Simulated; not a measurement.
# Br8Pa2, PBE: a self-consistent calculation at fixed positions

Program: an electronic-structure code (development build), plane waves with its own PAW datasets. The cell is disordered. It was generated, and needn't be a real material.

## Input

Lengths are in Å, energies in eV and positions fractional. Keys for the starting density, mixing and convergence are left out.

```yaml
crystal:
  lattice:
    - [6.674333, -0.010156, 0.029947]
    - [-0.195676, 6.035467, 1.84232]
    - [0.864249, 0.185004, 8.791513]
  atoms:
    - { symbol: Br, position: [0.296787, 0.226316, 0.553955] }
    - { symbol: Br, position: [0.967342, 0.639792, 0.520371] }
    - { symbol: Br, position: [0.401009, 0.690541, 0.320852] }
    - { symbol: Br, position: [0.938303, 0.921703, 0.745613] }
    - { symbol: Br, position: [0.355606, 0.047738, 0.921818] }
    - { symbol: Br, position: [0.100794, 0.040241, 0.228462] }
    - { symbol: Br, position: [0.991096, 0.327507, 0.855547] }
    - { symbol: Br, position: [0.033987, 0.672384, 0.080147] }
    - { symbol: Pa, position: [0.472689, 0.635183, 0.727949] }
    - { symbol: Pa, position: [0.613775, 0.255692, 0.190569] }
kpoints:
  mp_grid: { grid: [3, 3, 2], shift: [0.0, 0.5, 0.0] }
magnetization:
  spin_polarized: false
scf:
  occupations: { method: fermi_dirac }
  lower_state_search: "off"
hamiltonian:
  pseudopotentials: { kind: paw }
  xc: pbe
basis:
  ecutwfc: 420
```

## Result

- Free energy: -49559.9895 eV per cell, -4955.9990 eV per atom (its zero depends on the PAW datasets)
- Energy extrapolated to zero smearing: -49559.4841 eV per cell
- Valence electrons: 82
- k-points at the start of the run: 10
- Spin: not polarised

Electrons near each atom are the smooth valence density's integral over a sphere (radii in Å: Br 1.40, Pa 1.40). The spheres may overlap, only waves up to 11 Å⁻¹ are summed, and the values aren't ionic charges.

| Atom | Electrons |
|---|---|
| Br 1 | 5.97 |
| Br 2 | 5.93 |
| Br 3 | 5.98 |
| Br 4 | 5.94 |
| Br 5 | 5.98 |
| Br 6 | 5.96 |
| Br 7 | 5.93 |
| Br 8 | 5.95 |
| Pa 9 | 9.44 |
| Pa 10 | 9.44 |

Long-wave Fourier components of the smooth valence density, as its integral over the cell times exp(-iG·r), in electrons:

| h k l | d, Å | Re | Im |
|---|---|---|---|
| 0 0 1 | 8.350 | 3.23 | 2.79 |
| 1 0 0 | 6.625 | 0.32 | -9.76 |
| 0 1 0 | 5.995 | -0.91 | 1.24 |
| 0 1 1 | 5.803 | -0.78 | -8.73 |
| 1 0 1 | 5.515 | 3.85 | 4.90 |
| 1 0 -1 | 4.916 | 0.80 | 0.03 |
| 1 -1 0 | 4.599 | 2.17 | -7.51 |
| 1 1 1 | 4.404 | 8.28 | -8.40 |
| 1 -1 -1 | 4.327 | 1.66 | -13.0 |
| 1 1 0 | 4.306 | 5.16 | -0.57 |
| 0 1 -1 | 4.278 | 9.51 | -2.75 |
| 0 0 2 | 4.175 | -12.0 | -4.46 |
| 0 1 2 | 4.074 | -3.32 | 0.95 |
| 1 -1 1 | 3.784 | -16.6 | 4.98 |

This state isn't known to be the ground state.
